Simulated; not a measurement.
# SnP, HSE06: a self-consistent calculation at fixed positions

Program: an electronic-structure code (development build), plane waves with its own PAW datasets. The cell matches entry 4343767 of the Crystallography Open Database, at 1.019 times its volume per atom.

## Input

Lengths are in Å, energies in eV and positions fractional. Keys for the starting density, mixing and convergence are left out.

```yaml
crystal:
  lattice:
    - [0.0, 3.855494, 0.0]
    - [3.855494, 0.0, 0.0]
    - [1.927747, 1.927747, -3.000562]
  atoms:
    - { symbol: Sn, position: [0.0, 0.0, 0.0] }
    - { symbol: P, position: [0.428, 0.428, 0.144] }
kpoints:
  mp_grid: { grid: [3, 3, 4], shift: [0, 0, 0] }
magnetization:
  spin_polarized: false
scf:
  occupations: { method: fermi_dirac }
hamiltonian:
  pseudopotentials: { kind: paw }
  xc: hse06
basis:
  ecutwfc: 420
```

## Result

The hybrid ran on the mesh above. Its free energy and density were then corrected to a 6×6×6 mesh, by adding the change that a PBE run showed between the two meshes.

- Free energy: -6784.4348 eV per cell, -3392.2174 eV per atom (its zero depends on the PAW datasets)
- Valence electrons: 19
- k-points at the start of the run: 14
- Spin: not polarised

Electrons near each atom are the smooth valence density's integral over a sphere (radii in Å: Sn 1.40, P 1.39). The spheres may overlap, only waves up to 11 Å⁻¹ are summed, and the values aren't ionic charges.

| Atom | Electrons |
|---|---|
| Sn 1 | 12.19 |
| P 2 | 4.48 |

Long-wave Fourier components of the smooth valence density, as its integral over the cell times exp(-iG·r), in electrons:

| h k l | d, Å | Re | Im |
|---|---|---|---|
| 0 1 0 | 3.244 | 6.77 | -0.91 |
| 0 1 1 | 3.244 | 6.77 | 0.91 |
| 1 0 0 | 3.244 | 6.77 | -0.91 |
| 1 0 1 | 3.244 | 6.77 | 0.91 |
| 0 0 1 | 3.001 | 9.21 | -1.44 |
| 1 1 1 | 2.726 | 8.84 | 0.00 |
| 1 -1 0 | 2.726 | 8.84 | 0.00 |
| 1 1 0 | 2.018 | 5.47 | 0.23 |
| 1 1 2 | 2.018 | 5.47 | -0.23 |
| 1 -1 1 | 2.018 | 5.47 | -0.23 |
| 1 -1 -1 | 2.018 | 5.47 | 0.23 |
| 0 2 1 | 1.928 | 5.14 | 0.00 |
| 2 0 1 | 1.928 | 5.14 | 0.00 |
| 0 1 2 | 1.776 | 4.39 | -0.05 |

This state isn't known to be the ground state.
